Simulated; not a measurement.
# SmO, r2SCAN: a self-consistent calculation at fixed positions

Program: an electronic-structure code (development build), plane waves with its own PAW datasets. The cell is a known structure type with other elements put in, at an estimated volume. It was generated, and needn't be a real material.

## Input

Lengths are in Å, energies in eV and positions fractional. Keys for the starting density, mixing and convergence are left out.

```yaml
crystal:
  lattice:
    - [0.0, 2.55778, 2.55778]
    - [2.55778, 0.0, 2.55778]
    - [2.55778, 2.55778, 0.0]
  atoms:
    - { symbol: Sm, position: [0.0, 0.0, 0.0] }
    - { symbol: O, position: [0.5, 0.5, 0.5] }
kpoints:
  mp_grid: { grid: [6, 6, 6], shift: [0.0, 0.0, 0.0] }
magnetization:
  spin_polarized: false
scf:
  occupations: { method: fermi_dirac }
  lower_state_search: standard
hamiltonian:
  pseudopotentials: { kind: paw }
  xc: r2scan
basis:
  ecutwfc: 500
```

## Result

- Free energy: -8825.2398 eV per cell, -4412.6199 eV per atom (its zero depends on the PAW datasets)
- Energy extrapolated to zero smearing: -8825.1890 eV per cell
- Valence electrons: 22
- k-points at the start of the run: 112 (the crystal's symmetry wasn't imposed)
- Spin: not polarised

Electrons near each atom are the smooth valence density's integral over a sphere (radii in Å: Sm 1.40, O 0.95). The spheres may overlap, only waves up to 11 Å⁻¹ are summed, and the values aren't ionic charges.

| Atom | Electrons |
|---|---|
| Sm 1 | 13.78 |
| O 2 | 5.65 |

Long-wave Fourier components of the smooth valence density, as its integral over the cell times exp(-iG·r), in electrons:

| h k l | d, Å | Re | Im |
|---|---|---|---|
| 0 0 1 | 2.954 | 4.11 | 0.00 |
| 0 1 0 | 2.954 | 4.12 | 0.00 |
| 1 0 0 | 2.954 | 4.11 | 0.00 |
| 1 1 1 | 2.954 | 4.11 | 0.00 |
| 0 1 1 | 2.558 | 11.4 | 0.00 |
| 1 0 1 | 2.558 | 11.4 | 0.00 |
| 1 1 0 | 2.558 | 11.4 | 0.00 |
| 0 1 -1 | 1.809 | 6.76 | 0.00 |
| 1 0 -1 | 1.809 | 6.77 | 0.00 |
| 1 1 2 | 1.809 | 6.77 | 0.00 |
| 1 2 1 | 1.809 | 6.76 | 0.00 |
| 1 -1 0 | 1.809 | 6.76 | 0.00 |
| 2 1 1 | 1.809 | 6.77 | 0.00 |
| 0 1 2 | 1.542 | 1.02 | 0.00 |

This state isn't known to be the ground state.
